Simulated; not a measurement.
# La4Zr4Re4, r2SCAN +U: a self-consistent calculation at fixed positions

Program: an electronic-structure code (development build), plane waves with its own PAW datasets. The cell is a known structure type with other elements put in, at an estimated volume. It was generated, and needn't be a real material.

## Input

Lengths are in Å, energies in eV and positions fractional. Keys for the starting density, mixing and convergence are left out.

```yaml
crystal:
  lattice:
    - [6.973347, 0.0, 0.0]
    - [0.0, 4.389299, 0.0]
    - [0.0, 0.0, 8.054042]
  atoms:
    - { symbol: La, position: [0.2584, 0.25, 0.109] }
    - { symbol: La, position: [0.2416, 0.75, 0.609] }
    - { symbol: La, position: [0.7584, 0.25, 0.391] }
    - { symbol: La, position: [0.7416, 0.75, 0.891] }
    - { symbol: Zr, position: [0.5201, 0.25, 0.6983] }
    - { symbol: Zr, position: [0.9799, 0.75, 0.1983] }
    - { symbol: Zr, position: [0.0201, 0.25, 0.8017] }
    - { symbol: Zr, position: [0.4799, 0.75, 0.3017] }
    - { symbol: Re, position: [0.6549, 0.25, 0.068] }
    - { symbol: Re, position: [0.8451, 0.75, 0.568] }
    - { symbol: Re, position: [0.1549, 0.25, 0.432] }
    - { symbol: Re, position: [0.3451, 0.75, 0.932] }
kpoints:
  mp_grid: { grid: [3, 4, 3], shift: [0.0, 0.0, 0.5] }
magnetization:
  spin_polarized: false
scf:
  occupations: { method: fermi_dirac, width: 0.0154 }
  lower_state_search: "off"
hamiltonian:
  pseudopotentials: { kind: paw }
  xc: r2scan
  hubbard:
    projectors: all-electron-ortho-atomic
    sites: [{ species: La, l: f, u_eff: 1.98 }]
basis:
  ecutwfc: 500
```

## Result

- Free energy: -85350.5156 eV per cell, -7112.5430 eV per atom (its zero depends on the PAW datasets)
- Energy extrapolated to zero smearing: -85350.5064 eV per cell
- Valence electrons: 152
- k-points at the start of the run: 12
- Spin: not polarised

Electrons near each atom are the smooth valence density's integral over a sphere (radii in Å: La 1.40, Zr 1.40, Re 1.40). The spheres may overlap, only waves up to 11 Å⁻¹ are summed, and the values aren't ionic charges.

| Atom | Electrons |
|---|---|
| La 1 | 8.87 |
| La 2 | 8.87 |
| La 3 | 8.87 |
| La 4 | 8.87 |
| Zr 5 | 10.07 |
| Zr 6 | 10.07 |
| Zr 7 | 10.07 |
| Zr 8 | 10.07 |
| Re 9 | 13.86 |
| Re 10 | 13.86 |
| Re 11 | 13.86 |
| Re 12 | 13.86 |

Eigenvalues of the Hubbard occupation matrices (for one spin):

- La 1 4f: 0.01 0.02 0.02 0.02 0.02 0.03 0.04
- La 2 4f: 0.01 0.02 0.02 0.02 0.02 0.03 0.04
- La 3 4f: 0.01 0.02 0.02 0.02 0.02 0.03 0.04
- La 4 4f: 0.01 0.02 0.02 0.02 0.02 0.03 0.04

Long-wave Fourier components of the smooth valence density, as its integral over the cell times exp(-iG·r), in electrons:

| h k l | d, Å | Re | Im |
|---|---|---|---|
| 1 0 1 | 5.272 | -14.7 | 0.00 |
| 1 0 -1 | 5.272 | -14.7 | 0.00 |
| 0 0 2 | 4.027 | 7.87 | 0.00 |
| 0 1 1 | 3.854 | -3.25 | 0.00 |
| 0 1 -1 | 3.854 | 3.25 | 0.00 |
| 1 0 2 | 3.487 | 6.13 | 0.00 |
| 1 0 -2 | 3.487 | -6.13 | 0.00 |
| 2 0 0 | 3.487 | -7.80 | 0.00 |
| 1 1 1 | 3.373 | 12.0 | 0.00 |
| 1 1 -1 | 3.373 | 12.0 | 0.00 |
| 1 -1 1 | 3.373 | -12.0 | 0.00 |
| 1 -1 -1 | 3.373 | -12.0 | 0.00 |
| 2 0 1 | 3.200 | -6.45 | 0.00 |
| 2 0 -1 | 3.200 | 6.45 | 0.00 |

This state isn't known to be the ground state.
